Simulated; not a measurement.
# CdSr3Se, B3LYP: a self-consistent calculation at fixed positions

Program: an electronic-structure code (development build), plane waves with its own PAW datasets. The cell is a known structure type with other elements put in, at an estimated volume. It was generated, and needn't be a real material.

## Input

Lengths are in Å, energies in eV and positions fractional. Keys for the starting density, mixing and convergence are left out.

```yaml
crystal:
  lattice:
    - [5.350033, 0.0, 0.0]
    - [0.0, 5.350033, 0.0]
    - [0.0, 0.0, 5.350033]
  atoms:
    - { symbol: Cd, position: [0.5, 0.5, 0.5] }
    - { symbol: Sr, position: [0.5, 0.0, 0.0] }
    - { symbol: Sr, position: [0.0, 0.5, 0.0] }
    - { symbol: Sr, position: [0.0, 0.0, 0.5] }
    - { symbol: Se, position: [0.0, 0.0, 0.0] }
kpoints:
  mp_grid: { grid: [2, 2, 2], shift: [0, 0, 0] }
magnetization:
  spin_polarized: false
scf:
  occupations: { method: fermi_dirac }
hamiltonian:
  pseudopotentials: { kind: paw }
  xc: b3lyp
basis:
  ecutwfc: 420
```

## Result

The hybrid ran on the mesh above. Its free energy and density were then corrected to a 4×4×4 mesh, by adding the change that a BLYP run showed between the two meshes.

- Free energy: -24416.9756 eV per cell, -4883.3951 eV per atom (its zero depends on the PAW datasets)
- Valence electrons: 66
- k-points at the start of the run: 4
- Spin: not polarised

Electrons near each atom are the smooth valence density's integral over a sphere (radii in Å: Cd 1.40, Sr 1.40, Se 1.40). The spheres may overlap, only waves up to 11 Å⁻¹ are summed, and the values aren't ionic charges.

| Atom | Electrons |
|---|---|
| Cd 1 | 18.71 |
| Sr 2 | 8.16 |
| Sr 3 | 8.16 |
| Sr 4 | 8.16 |
| Se 5 | 15.63 |

Long-wave Fourier components of the smooth valence density, as its integral over the cell times exp(-iG·r), in electrons:

| h k l | d, Å | Re | Im |
|---|---|---|---|
| 0 0 1 | 5.350 | 3.85 | 0.00 |
| 0 1 0 | 5.350 | 3.85 | 0.00 |
| 1 0 0 | 5.350 | 3.85 | 0.00 |
| 0 1 1 | 3.783 | 22.1 | 0.00 |
| 0 1 -1 | 3.783 | 22.1 | 0.00 |
| 1 0 1 | 3.783 | 22.1 | 0.00 |
| 1 0 -1 | 3.783 | 22.1 | 0.00 |
| 1 1 0 | 3.783 | 22.1 | 0.00 |
| 1 -1 0 | 3.783 | 22.1 | 0.00 |
| 1 1 1 | 3.089 | -16.7 | 0.00 |
| 1 1 -1 | 3.089 | -16.7 | 0.00 |
| 1 -1 1 | 3.089 | -16.7 | 0.00 |
| 1 -1 -1 | 3.089 | -16.7 | 0.00 |
| 0 0 2 | 2.675 | 34.7 | 0.00 |

This state isn't known to be the ground state.
